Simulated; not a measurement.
# CoO2H2, a composed functional: a self-consistent calculation at fixed positions

Program: an electronic-structure code (development build), plane waves with its own PAW datasets. The cell is a known structure type with other elements put in, at an estimated volume. It was generated, and needn't be a real material.

## Input

Lengths are in Å, energies in eV and positions fractional. Keys for the starting density, mixing and convergence are left out.

```yaml
crystal:
  lattice:
    - [3.151604, 0.0, 0.0]
    - [-1.575802, 2.729371, 0.0]
    - [0.0, 0.0, 4.642538]
  atoms:
    - { symbol: Co, position: [0.0, 0.0, 0.0], spin: 3.0 }
    - { symbol: O, position: [0.3333, 0.6667, 0.2153], spin: 0.0 }
    - { symbol: O, position: [0.6667, 0.3333, 0.7847], spin: 0.0 }
    - { symbol: H, position: [0.3333, 0.6667, 0.4537], spin: 0.0 }
    - { symbol: H, position: [0.6667, 0.3333, 0.5463], spin: 0.0 }
kpoints:
  mp_grid: { grid: [4, 4, 2], shift: [0, 0, 0] }
magnetization:
  spin_polarized: true
scf:
  occupations: { method: cold, width: 0.0262 }
hamiltonian:
  pseudopotentials: { kind: paw }
  xc: { exchange: pbe, correlation: pbe, exx: { coeff: 0.131 } }
basis:
  ecutwfc: 420
```

## Result

The hybrid ran on the mesh above. Its free energy and density were then corrected to a 7×7×4 mesh, by adding the change that a PBE run showed between the two meshes.

- Free energy: -6290.9942 eV per cell, -1258.1988 eV per atom (its zero depends on the PAW datasets)
- Valence electrons: 31
- Spin: collinear
- Total spin moment of the cell: about 3.0 μB

Electrons near each atom are the smooth valence density's integral over a sphere (radii in Å: Co 1.39, O 0.95, H 0.66). The spheres may overlap, only waves up to 11 Å⁻¹ are summed, and the values aren't ionic charges. The spin moments are the program's own, from other spheres that don't overlap.

| Atom | Electrons | Spin moment, μB |
|---|---|---|
| Co 1 | 16.62 | 2.58 |
| O 2 | 5.78 | 0.07 |
| O 3 | 5.78 | 0.07 |
| H 4 | 0.76 | 0.00 |
| H 5 | 0.76 | 0.00 |

Long-wave Fourier components of the smooth valence density, as its integral over the cell times exp(-iG·r), in electrons:

| h k l | d, Å | Re | Im |
|---|---|---|---|
| 0 0 1 | 4.643 | 15.6 | 0.00 |
| 0 1 0 | 2.729 | 7.28 | 0.00 |
| 1 0 0 | 2.729 | 7.24 | 0.00 |
| 1 -1 0 | 2.729 | 7.23 | 0.00 |
| 0 1 1 | 2.353 | 16.9 | 0.00 |
| 0 1 -1 | 2.353 | 4.07 | 0.00 |
| 1 0 1 | 2.353 | 3.99 | 0.00 |
| 1 0 -1 | 2.353 | 16.9 | 0.00 |
| 1 -1 1 | 2.353 | 16.9 | 0.00 |
| 1 -1 -1 | 2.353 | 3.99 | 0.00 |
| 0 0 2 | 2.321 | 4.64 | 0.00 |
| 0 1 2 | 1.768 | 12.1 | 0.00 |
| 0 1 -2 | 1.768 | 9.21 | 0.00 |
| 1 0 2 | 1.768 | 9.05 | 0.00 |

This state isn't known to be the ground state.
